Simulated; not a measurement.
# Y2C2Cl2, a composed functional: a self-consistent calculation at fixed positions

Program: an electronic-structure code (development build), plane waves with its own PAW datasets. The cell is a known structure type with other elements put in, at an estimated volume. It was generated, and needn't be a real material.

## Input

Lengths are in Å, energies in eV and positions fractional. Keys for the starting density, mixing and convergence are left out.

```yaml
crystal:
  lattice:
    - [0.0, 3.52694, 0.0]
    - [3.272409, -1.76347, 0.0]
    - [0.493817, 0.0, -9.48599]
  atoms:
    - { symbol: "Y", position: [0.147, 0.294, 0.864] }
    - { symbol: "Y", position: [0.853, 0.706, 0.136] }
    - { symbol: C, position: [0.42366, 0.84732, 0.9694] }
    - { symbol: C, position: [0.57634, 0.15268, 0.0306] }
    - { symbol: Cl, position: [0.1707, 0.3414, 0.3324] }
    - { symbol: Cl, position: [0.8293, 0.6586, 0.6676] }
kpoints:
  mp_grid: { grid: [6, 6, 2], shift: [0.0, 0.5, 0.5] }
magnetization:
  spin_polarized: false
scf:
  occupations: { method: fermi_dirac }
  lower_state_search: "off"
hamiltonian:
  pseudopotentials: { kind: paw }
  xc: { exchange: { rpw86: 0.43, slater: 0.57 }, correlation: lda }
basis:
  ecutwfc: 420
```

## Result

- Free energy: -10304.1013 eV per cell, -1717.3502 eV per atom (its zero depends on the PAW datasets)
- Energy extrapolated to zero smearing: -10304.0803 eV per cell
- Valence electrons: 44
- k-points at the start of the run: 21
- Spin: not polarised

Electrons near each atom are the smooth valence density's integral over a sphere (radii in Å: Y 1.40, C 1.06, Cl 1.28). The spheres may overlap, only waves up to 11 Å⁻¹ are summed, and the values aren't ionic charges.

| Atom | Electrons |
|---|---|
| Y 1 | 9.27 |
| Y 2 | 9.27 |
| C 3 | 4.83 |
| C 4 | 4.83 |
| Cl 5 | 6.23 |
| Cl 6 | 6.23 |

Long-wave Fourier components of the smooth valence density, as its integral over the cell times exp(-iG·r), in electrons:

| h k l | d, Å | Re | Im |
|---|---|---|---|
| 0 0 1 | 9.486 | 14.1 | 0.00 |
| 0 0 2 | 4.743 | -1.32 | 0.00 |
| 0 1 0 | 3.268 | -4.57 | 0.00 |
| 0 0 3 | 3.162 | 2.55 | 0.00 |
| 0 1 1 | 3.140 | 4.38 | 0.00 |
| 1 0 0 | 3.104 | 5.67 | 0.00 |
| 1 -1 0 | 3.104 | 5.67 | 0.00 |
| 0 1 -1 | 3.042 | 0.99 | 0.00 |
| 1 0 1 | 2.972 | -0.23 | 0.00 |
| 1 -1 -1 | 2.972 | -0.23 | 0.00 |
| 1 0 -1 | 2.929 | -3.09 | 0.00 |
| 1 -1 1 | 2.929 | -3.09 | 0.00 |
| 0 1 2 | 2.759 | 16.4 | 0.00 |
| 0 1 -2 | 2.628 | -7.12 | 0.00 |

This state isn't known to be the ground state.
